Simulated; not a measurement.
# Si2Ni, a composed functional: a self-consistent calculation at fixed positions

Program: an electronic-structure code (development build), plane waves with its own PAW datasets. The cell is a known structure type with other elements put in, at an estimated volume. It was generated, and needn't be a real material.

## Input

Lengths are in Å, energies in eV and positions fractional. Keys for the starting density, mixing and convergence are left out.

```yaml
crystal:
  lattice:
    - [0.0, 3.064731, 0.0]
    - [3.049134, 0.0, 0.0]
    - [1.524567, 1.532365, -3.74172]
  atoms:
    - { symbol: Si, position: [0.339, 0.339, 0.322] }
    - { symbol: Si, position: [0.661, 0.661, 0.678] }
    - { symbol: Ni, position: [0.0, 0.0, 0.0] }
kpoints:
  mp_grid: { grid: [6, 6, 5], shift: [0.0, 0.5, 0.5] }
magnetization:
  spin_polarized: false
scf:
  occupations: { method: cold, width: 0.0217 }
  lower_state_search: "off"
hamiltonian:
  pseudopotentials: { kind: paw }
  xc: { exchange: { rpbe: 0.5, b88: 0.5 }, correlation: lyp }
basis:
  ecutwfc: 420
```

## Result

- Free energy: -7124.2803 eV per cell, -2374.7601 eV per atom (its zero depends on the PAW datasets)
- Energy extrapolated to zero smearing: -7124.2803 eV per cell
- Valence electrons: 26
- k-points at the start of the run: 90
- Spin: not polarised

Electrons near each atom are the smooth valence density's integral over a sphere (radii in Å: Si 1.40, Ni 1.38). The spheres may overlap, only waves up to 11 Å⁻¹ are summed, and the values aren't ionic charges.

| Atom | Electrons |
|---|---|
| Si 1 | 3.87 |
| Si 2 | 3.87 |
| Ni 3 | 18.16 |

Long-wave Fourier components of the smooth valence density, as its integral over the cell times exp(-iG·r), in electrons:

| h k l | d, Å | Re | Im |
|---|---|---|---|
| 0 0 1 | 3.742 | 13.4 | 0.00 |
| 1 0 0 | 2.836 | 12.3 | 0.00 |
| 1 0 1 | 2.836 | 12.3 | 0.00 |
| 0 1 0 | 2.824 | 12.3 | 0.00 |
| 0 1 1 | 2.824 | 12.3 | 0.00 |
| 1 1 1 | 2.162 | 11.6 | 0.00 |
| 1 -1 0 | 2.162 | 11.6 | 0.00 |
| 1 0 -1 | 1.935 | 10.1 | 0.00 |
| 1 0 2 | 1.935 | 10.1 | 0.00 |
| 0 1 2 | 1.931 | 10.1 | 0.00 |
| 0 1 -1 | 1.931 | 10.1 | 0.00 |
| 1 1 0 | 1.872 | 9.92 | 0.00 |
| 1 1 2 | 1.872 | 9.92 | 0.00 |
| 1 -1 1 | 1.872 | 9.92 | 0.00 |

This state isn't known to be the ground state.
